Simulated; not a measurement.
# K2SeCl6, r2SCAN: a self-consistent calculation at fixed positions

Program: an electronic-structure code (development build), plane waves with its own PAW datasets. The cell is a known structure type with other elements put in, then strained and with its atoms displaced. It was generated, and needn't be a real material.

## Input

Lengths are in Å, energies in eV and positions fractional. Keys for the starting density, mixing and convergence are left out.

```yaml
crystal:
  lattice:
    - [-0.026496, 4.974911, 5.16834]
    - [4.872663, 0.21275, 4.929093]
    - [5.075604, 4.938605, 0.00981]
  atoms:
    - { symbol: K, position: [0.243328, 0.263367, 0.237173] }
    - { symbol: K, position: [0.733792, 0.733388, 0.773233] }
    - { symbol: Se, position: [0.998022, 0.976657, 0.017532] }
    - { symbol: Cl, position: [0.784143, 0.217639, 0.234939] }
    - { symbol: Cl, position: [0.231024, 0.739757, 0.242995] }
    - { symbol: Cl, position: [0.268452, 0.752354, 0.753784] }
    - { symbol: Cl, position: [0.755677, 0.229451, 0.725464] }
    - { symbol: Cl, position: [0.244816, 0.214357, 0.775281] }
    - { symbol: Cl, position: [0.758077, 0.786693, 0.199284] }
kpoints:
  mp_grid: { grid: [3, 4, 3], shift: [0.5, 0.5, 0.5] }
magnetization:
  spin_polarized: false
scf:
  occupations: { method: fermi_dirac, width: 0.1345 }
  lower_state_search: "off"
hamiltonian:
  pseudopotentials: { kind: paw }
  xc: r2scan
basis:
  ecutwfc: 500
```

## Result

- Free energy: -15075.0888 eV per cell, -1675.0099 eV per atom (its zero depends on the PAW datasets)
- Energy extrapolated to zero smearing: -15075.0887 eV per cell
- Valence electrons: 76
- k-points at the start of the run: 18
- Spin: not polarised

Electrons near each atom are the smooth valence density's integral over a sphere (radii in Å: K 1.40, Se 1.40, Cl 1.28). The spheres may overlap, only waves up to 11 Å⁻¹ are summed, and the values aren't ionic charges.

| Atom | Electrons |
|---|---|
| K 1 | 7.78 |
| K 2 | 7.79 |
| Se 3 | 15.10 |
| Cl 4 | 6.24 |
| Cl 5 | 6.25 |
| Cl 6 | 6.20 |
| Cl 7 | 6.18 |
| Cl 8 | 6.21 |
| Cl 9 | 6.28 |

Long-wave Fourier components of the smooth valence density, as its integral over the cell times exp(-iG·r), in electrons:

| h k l | d, Å | Re | Im |
|---|---|---|---|
| 1 0 0 | 5.834 | 15.5 | 0.04 |
| 1 1 1 | 5.803 | 15.7 | 0.74 |
| 0 0 1 | 5.780 | 18.3 | -1.05 |
| 0 1 0 | 5.474 | 16.4 | 1.95 |
| 1 1 0 | 5.035 | 10.8 | 1.84 |
| 0 1 1 | 4.981 | 10.4 | 2.38 |
| 1 0 1 | 4.843 | 10.1 | -4.04 |
| 1 0 -1 | 3.627 | 14.8 | 4.63 |
| 2 1 1 | 3.584 | 14.5 | -2.50 |
| 1 1 2 | 3.539 | 14.7 | -2.19 |
| 1 2 1 | 3.460 | 14.1 | 4.62 |
| 1 -1 0 | 3.409 | 14.4 | 1.66 |
| 0 1 -1 | 3.404 | 14.5 | 4.44 |
| 2 1 0 | 3.097 | 10.8 | 2.32 |

This state isn't known to be the ground state.
